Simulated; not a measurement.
# HoSi2Ni2, a composed functional: a self-consistent calculation at fixed positions

Program: an electronic-structure code (development build), plane waves with its own PAW datasets. The cell is a known structure type with other elements put in, then strained and with its atoms displaced. It was generated, and needn't be a real material.

## Input

Lengths are in Å, energies in eV and positions fractional. Keys for the starting density, mixing and convergence are left out.

```yaml
crystal:
  lattice:
    - [-0.047241, 3.963134, 0.004901]
    - [3.900657, -0.047241, 0.014507]
    - [1.907984, 1.951621, -5.146243]
  atoms:
    - { symbol: Ho, position: [0.028596, 0.006459, 0.005723] }
    - { symbol: Si, position: [0.405649, 0.383181, 0.227554] }
    - { symbol: Si, position: [0.612593, 0.648452, 0.759459] }
    - { symbol: Ni, position: [0.762512, 0.228229, 0.509916] }
    - { symbol: Ni, position: [0.232961, 0.771905, 0.527531] }
kpoints:
  mp_grid: { grid: [5, 5, 4], shift: [0.5, 0.5, 0.5] }
magnetization:
  spin_polarized: false
scf:
  occupations: { method: fermi_dirac, width: 0.0576 }
  lower_state_search: "off"
hamiltonian:
  pseudopotentials: { kind: paw }
  xc: { exchange: { slater: 0.65, b88: 0.35 }, correlation: pbe }
basis:
  ecutwfc: 420
```

## Result

- Free energy: -23917.6936 eV per cell, -4783.5387 eV per atom (its zero depends on the PAW datasets)
- Energy extrapolated to zero smearing: -23917.5160 eV per cell
- Valence electrons: 65
- k-points at the start of the run: 50
- Spin: not polarised

Electrons near each atom are the smooth valence density's integral over a sphere (radii in Å: Ho 1.40, Si 1.40, Ni 1.38). The spheres may overlap, only waves up to 11 Å⁻¹ are summed, and the values aren't ionic charges.

| Atom | Electrons |
|---|---|
| Ho 1 | 18.96 |
| Si 2 | 3.45 |
| Si 3 | 3.73 |
| Ni 4 | 17.81 |
| Ni 5 | 17.80 |

Long-wave Fourier components of the smooth valence density, as the integral over the cell of the density times exp(-iG·r), in electrons:

| h k l | d, Å | Re | Im |
|---|---|---|---|
| 0 0 1 | 5.156 | -14.0 | 3.21 |
| 1 0 0 | 3.702 | 15.2 | -2.57 |
| 1 0 1 | 3.695 | 11.6 | -3.16 |
| 0 1 0 | 3.657 | 17.1 | -0.39 |
| 0 1 1 | 3.639 | 6.87 | -0.34 |
| 1 -1 0 | 2.813 | -11.1 | -2.08 |
| 1 1 1 | 2.747 | -11.9 | -0.72 |
| 1 0 -1 | 2.600 | 8.98 | -2.30 |
| 1 0 2 | 2.593 | 12.1 | -2.91 |
| 0 1 -1 | 2.588 | 10.9 | -0.42 |
| 0 0 2 | 2.578 | 35.0 | -6.81 |
| 0 1 2 | 2.569 | 18.5 | -2.81 |
| 1 -1 1 | 2.473 | 35.2 | -4.51 |
| 1 -1 -1 | 2.466 | 34.9 | 1.88 |

This state isn't known to be the ground state. Spin polarisation was switched off, and a magnetic state may lie much lower.
